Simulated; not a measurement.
# P2Rb3O8, PBE: a self-consistent calculation at fixed positions

Program: an electronic-structure code (development build), plane waves with its own PAW datasets. The cell is a known structure type with other elements put in, at an estimated volume. It was generated, and needn't be a real material.

## Input

Lengths are in Å, energies in eV and positions fractional. Keys for the starting density, mixing and convergence are left out.

```yaml
crystal:
  lattice:
    - [5.694343, 0.0, 0.0]
    - [-2.847171, 4.931452, 0.0]
    - [-2.847171, 1.643817, 7.113101]
  atoms:
    - { symbol: P, position: [0.4075, 0.5925, 0.2225] }
    - { symbol: P, position: [0.5925, 0.4075, 0.7775] }
    - { symbol: Rb, position: [0.0, 0.0, 0.0] }
    - { symbol: Rb, position: [0.2086, 0.7914, 0.6258] }
    - { symbol: Rb, position: [0.7914, 0.2086, 0.3742] }
    - { symbol: O, position: [0.3341, 0.6659, 0.0023] }
    - { symbol: O, position: [0.6659, 0.3341, 0.9977] }
    - { symbol: O, position: [0.2822, 0.7178, 0.2972] }
    - { symbol: O, position: [0.2822, 0.2672, 0.2972] }
    - { symbol: O, position: [0.7328, 0.7178, 0.2972] }
    - { symbol: O, position: [0.7178, 0.2822, 0.7028] }
    - { symbol: O, position: [0.2672, 0.2822, 0.7028] }
    - { symbol: O, position: [0.7178, 0.7328, 0.7028] }
kpoints:
  mp_grid: { grid: [4, 4, 3], shift: [0.5, 0.5, 0.5] }
magnetization:
  spin_polarized: false
scf:
  occupations: { method: fermi_dirac }
  lower_state_search: "off"
hamiltonian:
  pseudopotentials: { kind: paw }
  xc: pbe
basis:
  ecutwfc: 420
```

## Result

- Free energy: -15855.7702 eV per cell, -1219.6746 eV per atom (its zero depends on the PAW datasets)
- Energy extrapolated to zero smearing: -15855.4778 eV per cell
- Valence electrons: 85
- k-points at the start of the run: 16
- Spin: not polarised

Electrons near each atom are the smooth valence density's integral over a sphere (radii in Å: P 1.39, Rb 1.40, O 0.95). The spheres may overlap, only waves up to 11 Å⁻¹ are summed, and the values aren't ionic charges.

| Atom | Electrons |
|---|---|
| P 1 | 9.14 |
| P 2 | 9.14 |
| Rb 3 | 7.51 |
| Rb 4 | 7.51 |
| Rb 5 | 7.51 |
| O 6 | 5.72 |
| O 7 | 5.72 |
| O 8 | 5.73 |
| O 9 | 5.73 |
| O 10 | 5.73 |
| O 11 | 5.73 |
| O 12 | 5.73 |
| O 13 | 5.73 |

Long-wave Fourier components of the smooth valence density, as its integral over the cell times exp(-iG·r), in electrons:

| h k l | d, Å | Re | Im |
|---|---|---|---|
| 0 0 1 | 7.113 | -0.34 | 0.00 |
| 0 1 0 | 4.805 | -6.32 | 0.00 |
| 1 0 0 | 4.805 | -6.32 | 0.00 |
| 1 -1 -1 | 4.805 | -6.32 | 0.00 |
| 1 0 -1 | 4.476 | 3.94 | 0.00 |
| 1 -1 0 | 4.476 | 3.94 | 0.00 |
| 0 1 1 | 4.476 | 3.94 | 0.00 |
| 0 1 -1 | 3.621 | -5.31 | 0.00 |
| 1 0 1 | 3.621 | -5.31 | 0.00 |
| 1 -1 -2 | 3.621 | -5.31 | 0.00 |
| 0 0 2 | 3.557 | -13.6 | 0.00 |
| 0 1 2 | 3.227 | 11.3 | 0.00 |
| 1 0 -2 | 3.227 | 11.3 | 0.00 |
| 1 -1 1 | 3.227 | 11.3 | 0.00 |

This state isn't known to be the ground state.
